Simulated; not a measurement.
# Ho2B2O6, PBE: a self-consistent calculation at fixed positions

Program: an electronic-structure code (development build), plane waves with its own PAW datasets. The cell is a crystal's, with a point defect. It was generated, and needn't be a real material.

## Input

Lengths are in Å, energies in eV and positions fractional. Keys for the starting density, mixing and convergence are left out.

```yaml
crystal:
  lattice:
    - [5.970329, -0.026474, -0.01469]
    - [-0.021253, 4.85913, 0.038491]
    - [-1.187835, 0.035196, 3.791171]
  atoms:
    - { symbol: Ho, position: [0.808128, 0.256163, 0.657423] }
    - { symbol: Ho, position: [0.1957, 0.770269, 0.369706] }
    - { symbol: B, position: [0.398967, 0.232025, 0.32232] }
    - { symbol: O, position: [0.632674, 0.741986, 0.68535] }
    - { symbol: O, position: [0.199964, 0.267233, 0.987457] }
    - { symbol: B, position: [0.806304, 0.767687, 0.969985] }
    - { symbol: O, position: [0.171178, 0.052173, 0.866757] }
    - { symbol: O, position: [0.810371, 0.514583, 0.182237] }
    - { symbol: O, position: [0.806695, 0.013884, 0.165886] }
    - { symbol: O, position: [0.176509, 0.481531, 0.824609] }
kpoints:
  mp_grid: { grid: [3, 4, 5], shift: [0.0, 0.5, 0.5] }
magnetization:
  spin_polarized: false
scf:
  occupations: { method: fermi_dirac }
  lower_state_search: "off"
hamiltonian:
  pseudopotentials: { kind: paw }
  xc: pbe
basis:
  ecutwfc: 420
```

## Result

- Free energy: -26342.5504 eV per cell, -2634.2550 eV per atom (its zero depends on the PAW datasets)
- Energy extrapolated to zero smearing: -26341.9344 eV per cell
- Valence electrons: 84
- k-points at the start of the run: 30
- Spin: not polarised

Electrons near each atom are the smooth valence density's integral over a sphere (radii in Å: Ho 1.40, B 1.15, O 0.95). The spheres may overlap, only waves up to 11 Å⁻¹ are summed, and the values aren't ionic charges.

| Atom | Electrons |
|---|---|
| Ho 1 | 19.19 |
| Ho 2 | 19.08 |
| B 3 | 3.01 |
| O 4 | 5.89 |
| O 5 | 7.12 |
| B 6 | 5.34 |
| O 7 | 6.48 |
| O 8 | 5.79 |
| O 9 | 5.83 |
| O 10 | 6.27 |

Long-wave Fourier components of the smooth valence density, as the integral over the cell of the density times exp(-iG·r), in electrons:

| h k l | d, Å | Re | Im |
|---|---|---|---|
| 1 0 0 | 5.693 | 18.2 | 0.57 |
| 0 1 0 | 4.859 | 0.93 | -2.13 |
| 0 0 1 | 3.788 | -5.73 | 4.29 |
| 1 0 -1 | 3.711 | 13.2 | -1.89 |
| 1 -1 0 | 3.702 | -16.0 | 2.39 |
| 1 1 0 | 3.689 | 16.5 | -5.95 |
| 0 1 1 | 3.010 | 17.5 | -9.57 |
| 1 -1 -1 | 2.975 | 33.4 | 0.52 |
| 0 1 -1 | 2.965 | -17.3 | -4.20 |
| 1 1 -1 | 2.924 | -29.2 | 3.83 |
| 2 0 0 | 2.846 | -35.2 | -5.39 |
| 1 0 1 | 2.790 | -7.83 | -2.98 |
| 2 0 -1 | 2.699 | 0.28 | -0.71 |
| 2 -1 0 | 2.460 | -16.3 | -2.76 |

This state isn't known to be the ground state. Spin polarisation was switched off, and a magnetic state may lie much lower.
